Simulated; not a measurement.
# N2Ti2I2, r2SCANh: a self-consistent calculation at fixed positions

Program: an electronic-structure code (development build), plane waves with its own PAW datasets. The cell is strained, with displaced atoms. It was generated, and needn't be a real material.

## Input

Lengths are in Å, energies in eV and positions fractional. Keys for the starting density, mixing and convergence are left out.

```yaml
crystal:
  lattice:
    - [3.846851, -0.013998, 0.002928]
    - [-0.012485, 3.423954, -0.007527]
    - [0.006653, -0.019176, 8.694665]
  atoms:
    - { symbol: "N", position: [0.992902, 0.975504, 0.976398], spin: 0.0 }
    - { symbol: "N", position: [0.503117, 0.479504, 0.003787], spin: 0.0 }
    - { symbol: Ti, position: [0.006607, 0.480647, 0.083526], spin: 1.0 }
    - { symbol: Ti, position: [0.514505, 0.0121, 0.915884], spin: 1.0 }
    - { symbol: I, position: [0.014808, 0.998008, 0.319978], spin: 0.0 }
    - { symbol: I, position: [0.503331, 0.474979, 0.67614], spin: 0.0 }
kpoints:
  mp_grid: { grid: [3, 3, 1], shift: [0, 0, 0] }
magnetization:
  spin_polarized: true
scf:
  occupations: { method: fermi_dirac }
hamiltonian:
  pseudopotentials: { kind: paw }
  xc: r2scanh
basis:
  ecutwfc: 500
```

## Result

The hybrid ran on the mesh above. Its free energy and density were then corrected to a 5×5×2 mesh, by adding the change that an r2SCAN run showed between the two meshes.

- Free energy: -20840.2923 eV per cell, -3473.3820 eV per atom (its zero depends on the PAW datasets)
- Valence electrons: 68
- k-points at the start of the run: 5
- Spin: collinear, with every site's spin moment under 0.01 μB

Electrons near each atom are the smooth valence density's integral over a sphere (radii in Å: N 1.02, Ti 1.40, I 1.40). The spheres may overlap, only waves up to 11 Å⁻¹ are summed, and the values aren't ionic charges.

| Atom | Electrons |
|---|---|
| N 1 | 5.15 |
| N 2 | 5.21 |
| Ti 3 | 11.66 |
| Ti 4 | 12.10 |
| I 5 | 15.24 |
| I 6 | 15.24 |

Long-wave Fourier components of the smooth valence density, as its integral over the cell times exp(-iG·r), in electrons:

| h k l | d, Å | Re | Im |
|---|---|---|---|
| 0 0 1 | 8.695 | 14.9 | 0.51 |
| 0 0 2 | 4.347 | 1.17 | 0.67 |
| 1 0 0 | 3.847 | -0.05 | -0.18 |
| 1 0 1 | 3.520 | -1.48 | -27.0 |
| 1 0 -1 | 3.516 | 2.00 | 28.9 |
| 0 1 0 | 3.424 | 0.18 | -3.13 |
| 0 1 -1 | 3.191 | -1.18 | 10.4 |
| 0 1 1 | 3.181 | 1.52 | -11.5 |
| 0 0 3 | 2.898 | 25.6 | 1.95 |
| 1 0 2 | 2.883 | -0.46 | 5.12 |
| 1 0 -2 | 2.879 | -0.47 | -3.40 |
| 0 1 -2 | 2.696 | 1.07 | -26.6 |
| 0 1 2 | 2.684 | -2.25 | 26.8 |
| 1 -1 0 | 2.567 | 10.8 | -2.15 |

This state isn't known to be the ground state. A hybrid can settle in a wrong state on a partly filled d or f shell, so these values are doubtful.
